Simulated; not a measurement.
# NbH2, r2SCAN: a self-consistent calculation at fixed positions

Program: an electronic-structure code (development build), plane waves with its own PAW datasets. The cell matches entry 9009022 of the Crystallography Open Database, at 0.979 times its volume per atom.

## Input

Lengths are in Å, energies in eV and positions fractional. Keys for the starting density, mixing and convergence are left out.

```yaml
crystal:
  lattice:
    - [0.0, 2.26564171, 2.26564171]
    - [2.26564171, 0.0, 2.26564171]
    - [2.26564171, 2.26564171, 0.0]
  atoms:
    - { symbol: Nb, position: [0.0, 0.0, 0.0] }
    - { symbol: H, position: [0.25, 0.25, 0.25] }
    - { symbol: H, position: [0.75, 0.75, 0.75] }
kpoints:
  mp_grid: { grid: [7, 7, 7], shift: [0.0, 0.0, 0.0] }
magnetization:
  spin_polarized: false
scf:
  occupations: { method: fermi_dirac }
  lower_state_search: "off"
hamiltonian:
  pseudopotentials: { kind: paw }
  xc: r2scan
basis:
  ecutwfc: 500
```

## Result

- Free energy: -4596.3550 eV per cell, -1532.1183 eV per atom (its zero depends on the PAW datasets)
- Energy extrapolated to zero smearing: -4596.3387 eV per cell
- Valence electrons: 15
- k-points at the start of the run: 20
- Spin: not polarised

Electrons near each atom are the smooth valence density's integral over a sphere (radii in Å: Nb 1.40, H 0.66). The spheres may overlap, only waves up to 11 Å⁻¹ are summed, and the values aren't ionic charges.

| Atom | Electrons |
|---|---|
| Nb 1 | 11.53 |
| H 2 | 0.77 |
| H 3 | 0.77 |

Long-wave Fourier components of the smooth valence density, as its integral over the cell times exp(-iG·r), in electrons:

| h k l | d, Å | Re | Im |
|---|---|---|---|
| 0 0 1 | 2.616 | 5.69 | 0.00 |
| 0 1 0 | 2.616 | 5.69 | 0.00 |
| 1 0 0 | 2.616 | 5.69 | 0.00 |
| 1 1 1 | 2.616 | 5.69 | 0.00 |
| 0 1 1 | 2.266 | 3.57 | 0.00 |
| 1 0 1 | 2.266 | 3.57 | 0.00 |
| 1 1 0 | 2.266 | 3.57 | 0.00 |
| 0 1 -1 | 1.602 | 2.85 | 0.00 |
| 1 0 -1 | 1.602 | 2.85 | 0.00 |
| 1 1 2 | 1.602 | 2.85 | 0.00 |
| 1 2 1 | 1.602 | 2.85 | 0.00 |
| 1 -1 0 | 1.602 | 2.85 | 0.00 |
| 2 1 1 | 1.602 | 2.85 | 0.00 |
| 0 1 2 | 1.366 | 1.24 | 0.00 |

This state isn't known to be the ground state.
